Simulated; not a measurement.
# NiCa2S2, a composed functional: a self-consistent calculation at fixed positions

Program: an electronic-structure code (development build), plane waves with its own PAW datasets. The cell is a known structure type with other elements put in, at an estimated volume. It was generated, and needn't be a real material.

## Input

Lengths are in Å, energies in eV and positions fractional. Keys for the starting density, mixing and convergence are left out.

```yaml
crystal:
  lattice:
    - [0.0, 3.84522774, 0.0]
    - [3.84522774, 0.0, 0.0]
    - [1.92261387, 1.92261387, -6.79141114]
  atoms:
    - { symbol: Ni, position: [0.0, 0.0, 0.0], spin: 2.0 }
    - { symbol: Ca, position: [0.336, 0.336, 0.328] }
    - { symbol: Ca, position: [0.664, 0.664, 0.672] }
    - { symbol: S, position: [0.1455, 0.1455, 0.709] }
    - { symbol: S, position: [0.8545, 0.8545, 0.291] }
kpoints:
  mp_grid: { grid: [3, 3, 2], shift: [0, 0, 0] }
magnetization:
  spin_polarized: true
scf:
  occupations: { method: cold, width: 0.2301 }
hamiltonian:
  pseudopotentials: { kind: paw }
  xc: { exchange: pbe, correlation: pbe, exx: { coeff: 0.441 } }
basis:
  ecutwfc: 420
```

## Result

The hybrid ran on the mesh above. Its free energy and density were then corrected to a 5×5×3 mesh, by adding the change that a PBE run showed between the two meshes.

- Free energy: -11288.2060 eV per cell, -2257.6412 eV per atom (its zero depends on the PAW datasets)
- Valence electrons: 50
- k-points at the start of the run: 8
- Spin: collinear, with every site's spin moment under 0.01 μB

Electrons near each atom are the smooth valence density's integral over a sphere (radii in Å: Ni 1.38, Ca 1.40, S 1.32). The spheres may overlap, only waves up to 11 Å⁻¹ are summed, and the values aren't ionic charges.

| Atom | Electrons |
|---|---|
| Ni 1 | 18.31 |
| Ca 2 | 8.54 |
| Ca 3 | 8.54 |
| S 4 | 5.83 |
| S 5 | 5.83 |

Long-wave Fourier components of the smooth valence density, as its integral over the cell times exp(-iG·r), in electrons:

| h k l | d, Å | Re | Im |
|---|---|---|---|
| 0 0 1 | 6.791 | 6.26 | 0.00 |
| 0 1 0 | 3.700 | 12.7 | 0.00 |
| 0 1 1 | 3.700 | 12.7 | 0.00 |
| 1 0 0 | 3.700 | 12.7 | 0.00 |
| 1 0 1 | 3.700 | 12.7 | 0.00 |
| 0 0 2 | 3.396 | 2.08 | 0.00 |
| 0 1 2 | 2.931 | 19.8 | 0.00 |
| 0 1 -1 | 2.931 | 19.8 | 0.00 |
| 1 0 2 | 2.931 | 19.8 | 0.00 |
| 1 0 -1 | 2.931 | 19.8 | 0.00 |
| 1 1 1 | 2.719 | 27.7 | 0.00 |
| 1 -1 0 | 2.719 | 27.7 | 0.00 |
| 1 1 0 | 2.524 | 6.95 | 0.00 |
| 1 1 2 | 2.524 | 6.95 | 0.00 |

This state isn't known to be the ground state.
